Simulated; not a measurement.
# K2C2F4, a composed functional: a self-consistent calculation at fixed positions

Program: an electronic-structure code (development build), plane waves with its own PAW datasets. The cell is a known structure type with other elements put in, at an estimated volume, with no exact symmetry. It was generated, and needn't be a real material.

## Input

Lengths are in Å, energies in eV and positions fractional. Keys for the starting density, mixing and convergence are left out.

```yaml
crystal:
  lattice:
    - [-2.88817691, 2.90543001, 3.55942202]
    - [2.65728298, -2.85379941, 3.32419169]
    - [3.04098045, 3.00660194, -3.51643405]
  atoms:
    - { symbol: K, position: [0.264474, 0.270887, 0.020439] }
    - { symbol: K, position: [0.747225, 0.755414, 0.00893] }
    - { symbol: C, position: [0.47947, 0.976511, 0.479542] }
    - { symbol: C, position: [0.991079, 0.487565, 0.48165] }
    - { symbol: F, position: [0.645218, 0.148767, 0.795159] }
    - { symbol: F, position: [0.156502, 0.366699, 0.511145] }
    - { symbol: F, position: [0.36508, 0.856911, 0.204595] }
    - { symbol: F, position: [0.854502, 0.639857, 0.483437] }
kpoints:
  mp_grid: { grid: [2, 3, 3], shift: [0, 0, 0] }
magnetization:
  spin_polarized: false
scf:
  occupations: { method: gaussian, width: 0.0934 }
hamiltonian:
  pseudopotentials: { kind: paw }
  xc: { exchange: pbesol, correlation: pbesol, exx: { coeff: 0.405 } }
basis:
  ecutwfc: 420
```

## Result

The hybrid ran on the mesh above. Its free energy and density were then corrected to a 4×4×4 mesh, by adding the change that a PBEsol run showed between the two meshes.

- Free energy: -6748.3672 eV per cell, -843.5459 eV per atom (its zero depends on the PAW datasets)
- Valence electrons: 54
- k-points at the start of the run: 10
- Spin: not polarised

Electrons near each atom are the smooth valence density's integral over a sphere (radii in Å: K 1.40, C 1.06, F 0.96). The spheres may overlap, only waves up to 11 Å⁻¹ are summed, and the values aren't ionic charges.

| Atom | Electrons |
|---|---|
| K 1 | 7.86 |
| K 2 | 7.86 |
| C 3 | 5.69 |
| C 4 | 6.61 |
| F 5 | 6.92 |
| F 6 | 7.10 |
| F 7 | 7.14 |
| F 8 | 7.11 |

Long-wave Fourier components of the smooth valence density, as its integral over the cell times exp(-iG·r), in electrons:

| h k l | d, Å | Re | Im |
|---|---|---|---|
| 1 0 -1 | 4.533 | -1.12 | 0.64 |
| 1 0 0 | 4.518 | -1.71 | -0.12 |
| 0 1 -1 | 4.440 | -0.45 | -0.53 |
| 0 1 0 | 4.240 | -0.89 | 0.19 |
| 0 0 1 | 4.208 | -2.00 | -2.28 |
| 1 -1 0 | 3.990 | -2.53 | 0.87 |
| 1 1 -1 | 3.436 | 16.1 | -0.18 |
| 1 -1 1 | 2.953 | 8.07 | 0.23 |
| 1 -1 -1 | 2.841 | 8.48 | 0.57 |
| 1 1 -2 | 2.712 | -19.6 | -0.15 |
| 2 0 -1 | 2.683 | -20.3 | -0.30 |
| 1 1 0 | 2.614 | -19.3 | 0.22 |
| 0 2 -1 | 2.530 | -18.9 | 0.11 |
| 0 1 -2 | 2.510 | -13.8 | 0.82 |

This state isn't known to be the ground state.
